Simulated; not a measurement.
# Ga4S6, a composed functional: a self-consistent calculation at fixed positions

Program: an electronic-structure code (development build), plane waves with its own PAW datasets. The cell is strained, with displaced atoms. It was generated, and needn't be a real material.

## Input

Lengths are in Å, energies in eV and positions fractional. Keys for the starting density, mixing and convergence are left out.

```yaml
crystal:
  lattice:
    - [-0.060133, 6.340357, -0.014712]
    - [5.360984, -3.222398, -0.022334]
    - [3.52039, -0.02035, -5.895621]
  atoms:
    - { symbol: Ga, position: [0.454728, 0.089764, 0.880849] }
    - { symbol: Ga, position: [0.646879, 0.068041, 0.389744] }
    - { symbol: Ga, position: [0.126705, 0.380282, 0.882152] }
    - { symbol: Ga, position: [0.265499, 0.385404, 0.387854] }
    - { symbol: S, position: [0.096564, 0.00101, 0.016718] }
    - { symbol: S, position: [0.915044, 0.994484, 0.525995] }
    - { symbol: S, position: [0.256793, 0.690904, 0.492941] }
    - { symbol: S, position: [0.437977, 0.65664, 0.009462] }
    - { symbol: S, position: [0.751914, 0.335477, 0.991894] }
    - { symbol: S, position: [0.614474, 0.365618, 0.503349] }
kpoints:
  mp_grid: { grid: [4, 4, 3], shift: [0.0, 0.5, 0.5] }
magnetization:
  spin_polarized: false
scf:
  occupations: { method: fermi_dirac }
  lower_state_search: "off"
hamiltonian:
  pseudopotentials: { kind: paw }
  xc:
    exchange: { pbe: { weight: 1.0, kappa: 1.22, mu: 0.2299 } }
    correlation: lda
basis:
  ecutwfc: 420
```

## Result

- Free energy: -20850.6092 eV per cell, -2085.0609 eV per atom (its zero depends on the PAW datasets)
- Energy extrapolated to zero smearing: -20850.6092 eV per cell
- Valence electrons: 88
- k-points at the start of the run: 24
- Spin: not polarised

Electrons near each atom are the smooth valence density's integral over a sphere (radii in Å: Ga 1.40, S 1.32). The spheres may overlap, only waves up to 11 Å⁻¹ are summed, and the values aren't ionic charges.

| Atom | Electrons |
|---|---|
| Ga 1 | 12.65 |
| Ga 2 | 12.56 |
| Ga 3 | 12.56 |
| Ga 4 | 12.56 |
| S 5 | 5.70 |
| S 6 | 5.72 |
| S 7 | 5.58 |
| S 8 | 5.51 |
| S 9 | 5.59 |
| S 10 | 5.48 |

Long-wave Fourier components of the smooth valence density, as its integral over the cell times exp(-iG·r), in electrons:

| h k l | d, Å | Re | Im |
|---|---|---|---|
| 0 0 1 | 5.876 | -0.63 | 0.92 |
| 1 -1 0 | 5.253 | -8.53 | 14.7 |
| 1 0 0 | 5.160 | -10.6 | -12.2 |
| 0 1 1 | 5.102 | 1.48 | -1.77 |
| 1 -1 -1 | 4.654 | -9.46 | -3.54 |
| 1 0 1 | 4.615 | 7.71 | -3.61 |
| 0 1 0 | 4.561 | 2.72 | -23.8 |
| 1 -1 1 | 3.445 | 2.60 | -10.1 |
| 1 0 -1 | 3.408 | -1.39 | -8.89 |
| 0 1 2 | 3.396 | 21.9 | -1.21 |
| 2 -1 0 | 3.170 | 25.5 | -2.32 |
| 1 -2 -1 | 3.126 | -1.88 | -29.3 |
| 1 1 1 | 3.075 | -0.36 | -25.3 |
| 1 -1 -2 | 2.962 | 11.4 | 10.6 |

This state isn't known to be the ground state.
